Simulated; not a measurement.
# Cu2Si2Sr, PBE: a self-consistent calculation at fixed positions

Program: an electronic-structure code (development build), plane waves with its own PAW datasets. The cell matches entry 7222656 of the Crystallography Open Database, at 1.012 times its volume per atom.

## Input

Lengths are in Å, energies in eV and positions fractional. Keys for the starting density, mixing and convergence are left out.

```yaml
crystal:
  lattice:
    - [0.0, 4.216429, 0.0]
    - [4.216429, 0.0, 0.0]
    - [2.108215, 2.108215, -5.019558]
  atoms:
    - { symbol: Cu, position: [0.75, 0.25, 0.5] }
    - { symbol: Cu, position: [0.25, 0.75, 0.5] }
    - { symbol: Si, position: [0.379, 0.379, 0.242] }
    - { symbol: Si, position: [0.621, 0.621, 0.758] }
    - { symbol: Sr, position: [0.0, 0.0, 0.0] }
kpoints:
  mp_grid: { grid: [5, 5, 4], shift: [0.5, 0.5, 0.0] }
magnetization:
  spin_polarized: false
scf:
  occupations: { method: gaussian, width: 0.0174 }
  lower_state_search: "off"
hamiltonian:
  pseudopotentials: { kind: paw }
  xc: pbe
basis:
  ecutwfc: 420
```

## Result

- Free energy: -18068.0105 eV per cell, -3613.6021 eV per atom (its zero depends on the PAW datasets)
- Energy extrapolated to zero smearing: -18068.0104 eV per cell
- Valence electrons: 56
- k-points at the start of the run: 33
- Spin: not polarised

Electrons near each atom are the smooth valence density's integral over a sphere (radii in Å: Cu 1.40, Si 1.40, Sr 1.40). The spheres may overlap, only waves up to 11 Å⁻¹ are summed, and the values aren't ionic charges.

| Atom | Electrons |
|---|---|
| Cu 1 | 18.62 |
| Cu 2 | 18.62 |
| Si 3 | 3.49 |
| Si 4 | 3.49 |
| Sr 5 | 8.14 |

Long-wave Fourier components of the smooth valence density, as its integral over the cell times exp(-iG·r), in electrons:

| h k l | d, Å | Re | Im |
|---|---|---|---|
| 0 0 1 | 5.020 | -26.7 | 0.00 |
| 0 1 0 | 3.888 | 3.29 | 0.00 |
| 1 0 0 | 3.888 | 3.29 | 0.00 |
| 0 1 1 | 3.888 | 3.29 | 0.00 |
| 1 0 1 | 3.888 | 3.29 | 0.00 |
| 1 1 1 | 2.982 | -22.4 | 0.00 |
| 1 -1 0 | 2.982 | -22.4 | 0.00 |
| 0 1 2 | 2.621 | 4.70 | 0.00 |
| 0 1 -1 | 2.621 | 4.70 | 0.00 |
| 1 0 2 | 2.621 | 4.70 | 0.00 |
| 1 0 -1 | 2.621 | 4.70 | 0.00 |
| 1 1 0 | 2.563 | 30.6 | 0.00 |
| 1 1 2 | 2.563 | 30.6 | 0.00 |
| 1 -1 1 | 2.563 | 30.6 | 0.00 |

This state isn't known to be the ground state.
